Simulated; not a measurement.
# Ag2In2Se4, a composed functional: a self-consistent calculation at fixed positions

Program: an electronic-structure code (development build), plane waves with its own PAW datasets. The cell is a known structure type with other elements put in, at an estimated volume. It was generated, and needn't be a real material.

## Input

Lengths are in Å, energies in eV and positions fractional. Keys for the starting density, mixing and convergence are left out.

```yaml
crystal:
  lattice:
    - [0.0, 5.937422, 0.0]
    - [5.937422, 0.0, 0.0]
    - [2.968711, 2.968711, -5.825312]
  atoms:
    - { symbol: Ag, position: [0.0, 0.0, 0.0] }
    - { symbol: Ag, position: [0.75, 0.25, 0.5] }
    - { symbol: In, position: [0.5, 0.5, 0.0] }
    - { symbol: In, position: [0.25, 0.75, 0.5] }
    - { symbol: Se, position: [0.375, 0.37562, 0.75] }
    - { symbol: Se, position: [0.62438, 0.125, 0.25] }
    - { symbol: Se, position: [0.875, 0.87438, 0.75] }
    - { symbol: Se, position: [0.12562, 0.625, 0.25] }
kpoints:
  mp_grid: { grid: [2, 2, 2], shift: [0, 0, 0] }
magnetization:
  spin_polarized: false
scf:
  occupations: { method: cold, width: 0.0251 }
hamiltonian:
  pseudopotentials: { kind: paw }
  xc: { exchange: pbesol, correlation: pbesol, exx: { coeff: 0.367 } }
basis:
  ecutwfc: 420
```

## Result

The hybrid ran on the mesh above. Its free energy and density were then corrected to a 4×4×3 mesh, by adding the change that a PBEsol run showed between the two meshes.

- Free energy: -48013.9401 eV per cell, -6001.7425 eV per atom (its zero depends on the PAW datasets)
- Valence electrons: 128
- k-points at the start of the run: 4
- Spin: not polarised

Electrons near each atom are the smooth valence density's integral over a sphere (radii in Å: Ag 1.40, In 1.40, Se 1.40). The spheres may overlap, only waves up to 11 Å⁻¹ are summed, and the values aren't ionic charges.

| Atom | Electrons |
|---|---|
| Ag 1 | 18.27 |
| Ag 2 | 18.27 |
| In 3 | 11.58 |
| In 4 | 11.58 |
| Se 5 | 15.22 |
| Se 6 | 15.22 |
| Se 7 | 15.22 |
| Se 8 | 15.22 |

Long-wave Fourier components of the smooth valence density, as its integral over the cell times exp(-iG·r), in electrons:

| h k l | d, Å | Re | Im |
|---|---|---|---|
| 0 1 0 | 5.290 | 5.92 | -5.92 |
| 0 1 1 | 5.290 | 5.92 | 5.92 |
| 1 0 0 | 5.290 | 5.92 | 5.92 |
| 1 0 1 | 5.290 | 5.92 | -5.92 |
| 1 1 0 | 3.406 | 44.2 | 47.1 |
| 1 1 2 | 3.406 | 44.2 | -47.1 |
| 1 -1 1 | 3.406 | 44.2 | 47.1 |
| 1 -1 -1 | 3.406 | 44.2 | -47.1 |
| 0 1 2 | 3.250 | 5.52 | -5.52 |
| 0 1 -1 | 3.250 | 5.52 | 5.52 |
| 1 0 2 | 3.250 | 5.52 | 5.52 |
| 1 0 -1 | 3.250 | 5.52 | -5.52 |
| 0 2 1 | 2.969 | -3.17 | 0.00 |
| 2 0 1 | 2.969 | -3.17 | 0.00 |

This state isn't known to be the ground state.
